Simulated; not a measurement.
# FeO3La, LDA with spin-orbit coupling: a self-consistent calculation at fixed positions

Program: an electronic-structure code (development build), plane waves with its own PAW datasets. The cell is strained, with displaced atoms. It was generated, and needn't be a real material.

## Input

Lengths are in Å, energies in eV and positions fractional. Keys for the starting density, mixing and convergence are left out.

```yaml
crystal:
  lattice:
    - [3.913333, -0.010747, 0.010938]
    - [-0.010747, 3.895622, -0.017559]
    - [0.010938, -0.017559, 3.804191]
  atoms:
    - { symbol: Fe, position: [0.491939, 0.499808, 0.499499], spin: 4, spin_axis: [0.00288, -0.00462, 0.99999] }
    - { symbol: O, position: [0.494727, 0.490942, 5.5e-05] }
    - { symbol: O, position: [0.003245, 0.503874, 0.490266] }
    - { symbol: O, position: [0.490036, 0.006692, 0.507672] }
    - { symbol: La, position: [0.009783, 0.989231, 0.000574] }
kpoints:
  mp_grid: { grid: [5, 5, 5], shift: [0.0, 0.5, 0.0] }
magnetization:
  noncollinear: true
  spin_orbit: true
scf:
  occupations: { method: gaussian, width: 0.0798 }
hamiltonian:
  pseudopotentials: { kind: paw_fr }
  xc: lda
basis:
  ecutwfc: 420
```

## Result

- Free energy: -12171.9127 eV per cell, -2434.3825 eV per atom (its zero depends on the PAW datasets)
- Energy extrapolated to zero smearing: -12171.9094 eV per cell
- Valence electrons: 45
- k-points at the start of the run: 125
- Spin: spinor wavefunctions
- Total spin moment of the cell: about (0.0, -2.8, 0.0) μB

Electrons near each atom are the smooth valence density's integral over a sphere (radii in Å: Fe 1.40, O 0.95, La 1.40). The spheres may overlap, only waves up to 11 Å⁻¹ are summed, and the values aren't ionic charges. The spin moments are the program's own, under a smooth weight round each atom that overlaps its neighbours', so an atom can show some of a neighbour's spin and they needn't add up to the total.

| Atom | Electrons | Spin moment (x, y, z), μB |
|---|---|---|
| Fe 1 | 16.81 | 0.03, -2.36, 0.03 |
| O 2 | 5.68 | 0.00, -0.34, 0.01 |
| O 3 | 5.66 | 0.00, -0.29, 0.00 |
| O 4 | 5.66 | 0.00, -0.28, 0.00 |
| La 5 | 8.10 | 0.00, 0.00, 0.00 |

Long-wave Fourier components of the smooth valence density, as its integral over the cell times exp(-iG·r), in electrons:

| h k l | d, Å | Re | Im |
|---|---|---|---|
| 1 0 0 | 3.913 | -12.1 | -1.60 |
| 0 1 0 | 3.896 | -12.1 | 0.00 |
| 0 0 1 | 3.804 | -12.1 | -0.13 |
| 1 -1 0 | 2.768 | 9.97 | -0.48 |
| 1 1 0 | 2.753 | 9.90 | 1.06 |
| 1 0 1 | 2.735 | 9.86 | 0.10 |
| 0 1 -1 | 2.734 | 9.86 | -0.41 |
| 1 0 -1 | 2.720 | 9.79 | 0.98 |
| 0 1 1 | 2.709 | 9.79 | 0.55 |
| 1 -1 1 | 2.250 | 3.27 | -0.43 |
| 1 1 -1 | 2.233 | 3.18 | -0.25 |
| 1 1 1 | 2.228 | 3.18 | -0.23 |
| 1 -1 -1 | 2.227 | 3.13 | -0.44 |
| 2 0 0 | 1.957 | 18.1 | 1.11 |

This state isn't known to be the ground state.
